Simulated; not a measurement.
# PtSb, PBE: a self-consistent calculation at fixed positions

Program: an electronic-structure code (development build), plane waves with its own PAW datasets. The cell is a known structure type with other elements put in, at an estimated volume. It was generated, and needn't be a real material.

## Input

Lengths are in Å, energies in eV and positions fractional. Keys for the starting density, mixing and convergence are left out.

```yaml
crystal:
  lattice:
    - [0.0, 2.81852, 2.81852]
    - [2.81852, 0.0, 2.81852]
    - [2.81852, 2.81852, 0.0]
  atoms:
    - { symbol: Pt, position: [0.0, 0.0, 0.0] }
    - { symbol: Sb, position: [0.5, 0.5, 0.5] }
kpoints:
  mp_grid: { grid: [6, 6, 6], shift: [0.0, 0.0, 0.0] }
magnetization:
  spin_polarized: false
scf:
  occupations: { method: methfessel_paxton, width: 0.0709 }
  lower_state_search: "off"
hamiltonian:
  pseudopotentials: { kind: paw }
  xc: pbe
basis:
  ecutwfc: 420
```

## Result

- Free energy: -19007.9706 eV per cell, -9503.9853 eV per atom (its zero depends on the PAW datasets)
- Energy extrapolated to zero smearing: -19007.9700 eV per cell
- Valence electrons: 33
- k-points at the start of the run: 16
- Spin: not polarised

Electrons near each atom are the smooth valence density's integral over a sphere (radii in Å: Pt 1.40, Sb 1.40). The spheres may overlap, only waves up to 11 Å⁻¹ are summed, and the values aren't ionic charges.

| Atom | Electrons |
|---|---|
| Pt 1 | 16.96 |
| Sb 2 | 13.04 |

Long-wave Fourier components of the smooth valence density, as its integral over the cell times exp(-iG·r), in electrons:

| h k l | d, Å | Re | Im |
|---|---|---|---|
| 0 1 0 | 3.255 | 2.27 | 0.00 |
| 1 0 0 | 3.255 | 2.27 | 0.00 |
| 0 0 1 | 3.255 | 2.27 | 0.00 |
| 1 1 1 | 3.255 | 2.27 | 0.00 |
| 0 1 1 | 2.818 | 18.5 | 0.00 |
| 1 0 1 | 2.818 | 18.5 | 0.00 |
| 1 1 0 | 2.818 | 18.5 | 0.00 |
| 0 1 -1 | 1.993 | 12.2 | 0.00 |
| 1 0 -1 | 1.993 | 12.2 | 0.00 |
| 1 -1 0 | 1.993 | 12.2 | 0.00 |
| 1 2 1 | 1.993 | 12.2 | 0.00 |
| 2 1 1 | 1.993 | 12.2 | 0.00 |
| 1 1 2 | 1.993 | 12.2 | 0.00 |
| 0 2 1 | 1.700 | -0.17 | 0.00 |

This state isn't known to be the ground state.
